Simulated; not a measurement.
# TaF3, HSE06: a self-consistent calculation at fixed positions

Program: an electronic-structure code (development build), plane waves with its own PAW datasets. The cell matches entry 2311073 of the Crystallography Open Database, at 1.036 times its volume per atom.

## Input

Lengths are in Å, energies in eV and positions fractional. Keys for the starting density, mixing and convergence are left out.

```yaml
crystal:
  lattice:
    - [3.947713, 0.0, 0.0]
    - [0.0, 3.947713, 0.0]
    - [0.0, 0.0, 3.947713]
  atoms:
    - { symbol: Ta, position: [0.0, 0.0, 0.0] }
    - { symbol: F, position: [0.5, 0.0, 0.0] }
    - { symbol: F, position: [0.0, 0.5, 0.0] }
    - { symbol: F, position: [0.0, 0.0, 0.5] }
kpoints:
  mp_grid: { grid: [3, 3, 3], shift: [0, 0, 0] }
magnetization:
  spin_polarized: false
scf:
  occupations: { method: fermi_dirac }
hamiltonian:
  pseudopotentials: { kind: paw }
  xc: hse06
basis:
  ecutwfc: 420
```

## Result

The hybrid ran on the mesh above. Its free energy and density were then corrected to a 5×5×5 mesh, by adding the change that a PBE run showed between the two meshes.

- Free energy: -12357.6901 eV per cell, -3089.4225 eV per atom (its zero depends on the PAW datasets)
- Valence electrons: 34
- k-points at the start of the run: 4
- Spin: not polarised

Electrons near each atom are the smooth valence density's integral over a sphere (radii in Å: Ta 1.40, F 0.96). The spheres may overlap, only waves up to 11 Å⁻¹ are summed, and the values aren't ionic charges.

| Atom | Electrons |
|---|---|
| Ta 1 | 11.99 |
| F 2 | 6.86 |
| F 3 | 6.86 |
| F 4 | 6.86 |

Long-wave Fourier components of the smooth valence density, as its integral over the cell times exp(-iG·r), in electrons:

| h k l | d, Å | Re | Im |
|---|---|---|---|
| 0 0 1 | 3.948 | 14.5 | 0.00 |
| 0 1 0 | 3.948 | 14.5 | 0.00 |
| 1 0 0 | 3.948 | 14.5 | 0.00 |
| 0 1 1 | 2.792 | 0.78 | 0.00 |
| 0 1 -1 | 2.792 | 0.78 | 0.00 |
| 1 0 1 | 2.792 | 0.78 | 0.00 |
| 1 0 -1 | 2.792 | 0.78 | 0.00 |
| 1 1 0 | 2.792 | 0.78 | 0.00 |
| 1 -1 0 | 2.792 | 0.78 | 0.00 |
| 1 1 1 | 2.279 | -9.08 | 0.00 |
| 1 1 -1 | 2.279 | -9.08 | 0.00 |
| 1 -1 1 | 2.279 | -9.08 | 0.00 |
| 1 -1 -1 | 2.279 | -9.08 | 0.00 |
| 0 0 2 | 1.974 | 15.3 | 0.00 |

This state isn't known to be the ground state.
